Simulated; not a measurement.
# F6HgCs3, a composed functional: a self-consistent calculation at fixed positions

Program: an electronic-structure code (development build), plane waves with its own PAW datasets. The cell is a known structure type with other elements put in, then strained and with its atoms displaced. It was generated, and needn't be a real material.

## Input

Lengths are in Å, energies in eV and positions fractional. Keys for the starting density, mixing and convergence are left out.

```yaml
crystal:
  lattice:
    - [-0.023366, 6.956361, -0.065771]
    - [7.065064, -0.023366, 0.046809]
    - [3.48762, 3.513186, -4.947673]
  atoms:
    - { symbol: F, position: [0.996408, 0.284468, 0.016733] }
    - { symbol: F, position: [0.296038, 0.020626, 0.978059] }
    - { symbol: F, position: [0.999179, 0.693333, 0.007099] }
    - { symbol: F, position: [0.698765, 0.982477, 0.016107] }
    - { symbol: Hg, position: [0.010101, 0.003799, 0.000109] }
    - { symbol: F, position: [0.196453, 0.204169, 0.604588] }
    - { symbol: F, position: [0.793454, 0.796072, 0.412523] }
    - { symbol: Cs, position: [0.502227, 0.484361, 0.004496] }
    - { symbol: Cs, position: [0.750045, 0.245947, 0.506487] }
    - { symbol: Cs, position: [0.250852, 0.754888, 0.505565] }
kpoints:
  mp_grid: { grid: [3, 3, 4], shift: [0.0, 0.5, 0.5] }
magnetization:
  spin_polarized: false
scf:
  occupations: { method: fermi_dirac }
  lower_state_search: "off"
hamiltonian:
  pseudopotentials: { kind: paw }
  xc: { exchange: b88, correlation: lyp }
basis:
  ecutwfc: 420
```

## Result

- Free energy: -35776.5872 eV per cell, -3577.6587 eV per atom (its zero depends on the PAW datasets)
- Energy extrapolated to zero smearing: -35776.4971 eV per cell
- Valence electrons: 89
- k-points at the start of the run: 18
- Spin: not polarised

Electrons near each atom are the smooth valence density's integral over a sphere (radii in Å: F 0.96, Hg 1.40, Cs 1.40). The spheres may overlap, only waves up to 11 Å⁻¹ are summed, and the values aren't ionic charges.

| Atom | Electrons |
|---|---|
| F 1 | 6.71 |
| F 2 | 6.75 |
| F 3 | 6.68 |
| F 4 | 6.68 |
| Hg 5 | 19.13 |
| F 6 | 6.72 |
| F 7 | 6.69 |
| Cs 8 | 6.67 |
| Cs 9 | 6.70 |
| Cs 10 | 6.69 |

Long-wave Fourier components of the smooth valence density, as its integral over the cell times exp(-iG·r), in electrons:

| h k l | d, Å | Re | Im |
|---|---|---|---|
| 0 1 0 | 5.782 | 24.5 | -1.40 |
| 1 0 1 | 5.737 | 25.7 | -1.81 |
| 0 1 1 | 5.710 | 23.8 | -0.92 |
| 1 0 0 | 5.636 | 24.1 | -0.67 |
| 1 -1 0 | 4.972 | 17.2 | -0.69 |
| 1 1 1 | 4.940 | 15.5 | -0.99 |
| 0 0 1 | 4.937 | 25.9 | 0.08 |
| 1 -1 1 | 3.544 | 11.9 | -0.84 |
| 0 2 1 | 3.532 | 39.7 | -1.65 |
| 1 1 2 | 3.499 | 9.59 | -0.80 |
| 1 1 0 | 3.485 | 7.36 | -1.47 |
| 2 0 1 | 3.478 | 38.7 | -3.29 |
| 1 -1 -1 | 3.464 | 8.27 | -1.48 |
| 1 -2 0 | 3.026 | 2.08 | 1.68 |

This state isn't known to be the ground state.
